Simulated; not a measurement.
# Th2Os4, PBE with spin-orbit coupling: a self-consistent calculation at fixed positions

Program: an electronic-structure code (development build), plane waves with its own PAW datasets. The cell is a known structure type with other elements put in, then strained and with its atoms displaced. It was generated, and needn't be a real material.

## Input

Lengths are in Å, energies in eV and positions fractional. Keys for the starting density, mixing and convergence are left out.

```yaml
crystal:
  lattice:
    - [-0.092852, 3.697873, 3.938592]
    - [3.693152, -0.012341, 3.858081]
    - [3.747652, 3.671862, -0.066841]
  atoms:
    - { symbol: Th, position: [0.97851, 0.010701, 0.010168] }
    - { symbol: Th, position: [0.238736, 0.266712, 0.261084] }
    - { symbol: Os, position: [0.63182, 0.605247, 0.609564], spin: 2, spin_axis: [0.71423, 0.69979, -0.01274] }
    - { symbol: Os, position: [0.137208, 0.606244, 0.6158], spin: 2, spin_axis: [0.71423, 0.69979, -0.01274] }
    - { symbol: Os, position: [0.626216, 0.610576, 0.137774], spin: 2, spin_axis: [0.71423, 0.69979, -0.01274] }
    - { symbol: Os, position: [0.65684, 0.106935, 0.609317], spin: 2, spin_axis: [0.71423, 0.69979, -0.01274] }
kpoints:
  mp_grid: { grid: [4, 4, 4], shift: [0.0, 0.5, 0.0] }
magnetization:
  noncollinear: true
  spin_orbit: true
scf:
  occupations: { method: gaussian, width: 0.0431 }
hamiltonian:
  pseudopotentials: { kind: paw_fr }
  xc: pbe
basis:
  ecutwfc: 420
```

## Result

- Free energy: -72270.1014 eV per cell, -12045.0169 eV per atom (its zero depends on the PAW datasets)
- Energy extrapolated to zero smearing: -72270.0994 eV per cell
- Valence electrons: 88
- k-points at the start of the run: 64
- Spin: spinor wavefunctions, with every site's spin moment under 0.01 μB

Electrons near each atom are the smooth valence density's integral over a sphere (radii in Å: Th 1.40, Os 1.40). The spheres may overlap, only waves up to 11 Å⁻¹ are summed, and the values aren't ionic charges.

| Atom | Electrons |
|---|---|
| Th 1 | 8.81 |
| Th 2 | 8.81 |
| Os 3 | 15.16 |
| Os 4 | 15.11 |
| Os 5 | 15.14 |
| Os 6 | 15.14 |

Long-wave Fourier components of the smooth valence density, as its integral over the cell times exp(-iG·r), in electrons:

| h k l | d, Å | Re | Im |
|---|---|---|---|
| 1 0 0 | 4.454 | -8.18 | 12.6 |
| 0 0 1 | 4.412 | -13.6 | 6.89 |
| 0 1 0 | 4.335 | -12.8 | 7.82 |
| 1 1 1 | 4.314 | -10.2 | -9.82 |
| 1 1 0 | 3.929 | 2.38 | 0.67 |
| 0 1 1 | 3.765 | 1.96 | 0.45 |
| 1 0 1 | 3.691 | 0.63 | 0.43 |
| 1 0 -1 | 2.772 | 5.85 | -2.00 |
| 2 1 1 | 2.695 | 5.77 | -2.53 |
| 0 1 -1 | 2.686 | 5.92 | -0.94 |
| 1 2 1 | 2.668 | 5.84 | -1.77 |
| 1 -1 0 | 2.649 | 5.87 | 3.02 |
| 1 1 2 | 2.622 | 5.55 | -0.12 |
| 2 1 0 | 2.376 | 10.1 | 14.1 |

This state isn't known to be the ground state.
